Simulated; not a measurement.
# Si6Ge6, a composed functional: a self-consistent calculation at fixed positions

Program: an electronic-structure code (development build), plane waves with its own PAW datasets. The cell is a known structure type with other elements put in, at an estimated volume. It was generated, and needn't be a real material.

## Input

Lengths are in Å, energies in eV and positions fractional. Keys for the starting density, mixing and convergence are left out.

```yaml
crystal:
  lattice:
    - [1.734695, 3.004575, 0.0]
    - [-1.734695, 3.004575, 0.0]
    - [0.0, 0.0, 17.031425]
  atoms:
    - { symbol: Si, position: [0.0, 0.0, 0.0] }
    - { symbol: Si, position: [0.0, 0.0, 0.5] }
    - { symbol: Si, position: [0.33333, 0.33334, 0.1664] }
    - { symbol: Si, position: [0.66666, 0.66667, 0.6664] }
    - { symbol: Si, position: [0.66667, 0.66666, 0.3329] }
    - { symbol: Si, position: [0.33334, 0.33333, 0.8329] }
    - { symbol: Ge, position: [0.33333, 0.33334, 0.0412] }
    - { symbol: Ge, position: [0.66666, 0.66667, 0.5412] }
    - { symbol: Ge, position: [0.66667, 0.66666, 0.208] }
    - { symbol: Ge, position: [0.33334, 0.33333, 0.708] }
    - { symbol: Ge, position: [0.0, 0.0, 0.3746] }
    - { symbol: Ge, position: [0.0, 0.0, 0.8746] }
kpoints:
  mp_grid: { grid: [6, 6, 1], shift: [0.0, 0.0, 0.5] }
magnetization:
  spin_polarized: false
scf:
  occupations: { method: fermi_dirac, width: 0.0956 }
  lower_state_search: "off"
hamiltonian:
  pseudopotentials: { kind: paw }
  xc:
    exchange: { pbe: { weight: 1.0, kappa: 1.169, mu: 0.2523 } }
    correlation: { pbe: { weight: 1.0, beta: 0.0585 } }
basis:
  ecutwfc: 420
```

## Result

- Free energy: -29752.9948 eV per cell, -2479.4162 eV per atom (its zero depends on the PAW datasets)
- Energy extrapolated to zero smearing: -29752.9802 eV per cell
- Valence electrons: 108
- k-points at the start of the run: 7
- Spin: not polarised

Electrons near each atom are the smooth valence density's integral over a sphere (radii in Å: Si 1.40, Ge 1.40). The spheres may overlap, only waves up to 11 Å⁻¹ are summed, and the values aren't ionic charges.

| Atom | Electrons |
|---|---|
| Si 1 | 4.55 |
| Si 2 | 4.55 |
| Si 3 | 4.51 |
| Si 4 | 4.51 |
| Si 5 | 4.55 |
| Si 6 | 4.55 |
| Ge 7 | 14.11 |
| Ge 8 | 14.11 |
| Ge 9 | 14.12 |
| Ge 10 | 14.12 |
| Ge 11 | 14.07 |
| Ge 12 | 14.07 |

Long-wave Fourier components of the smooth valence density, as its integral over the cell times exp(-iG·r), in electrons:

| h k l | d, Å | Re | Im |
|---|---|---|---|
| 0 0 2 | 8.516 | -0.02 | 0.00 |
| 0 0 4 | 4.258 | 0.08 | -0.05 |
| 1 1 1 | 2.959 | -12.0 | 13.9 |
| 1 1 -1 | 2.959 | 12.0 | 13.9 |
| 0 1 1 | 2.959 | 12.0 | -13.9 |
| 0 1 -1 | 2.959 | -12.0 | -13.9 |
| 1 0 1 | 2.959 | 12.0 | -13.9 |
| 1 0 -1 | 2.959 | -12.0 | -13.9 |
| 0 0 6 | 2.839 | 6.92 | -56.9 |
| 0 1 2 | 2.833 | 2.87 | 28.4 |
| 0 1 -2 | 2.833 | 2.87 | -28.4 |
| 1 0 2 | 2.833 | 2.87 | 28.4 |
| 1 0 -2 | 2.833 | 2.87 | -28.4 |
| 1 1 2 | 2.833 | 2.87 | 28.4 |

This state isn't known to be the ground state.
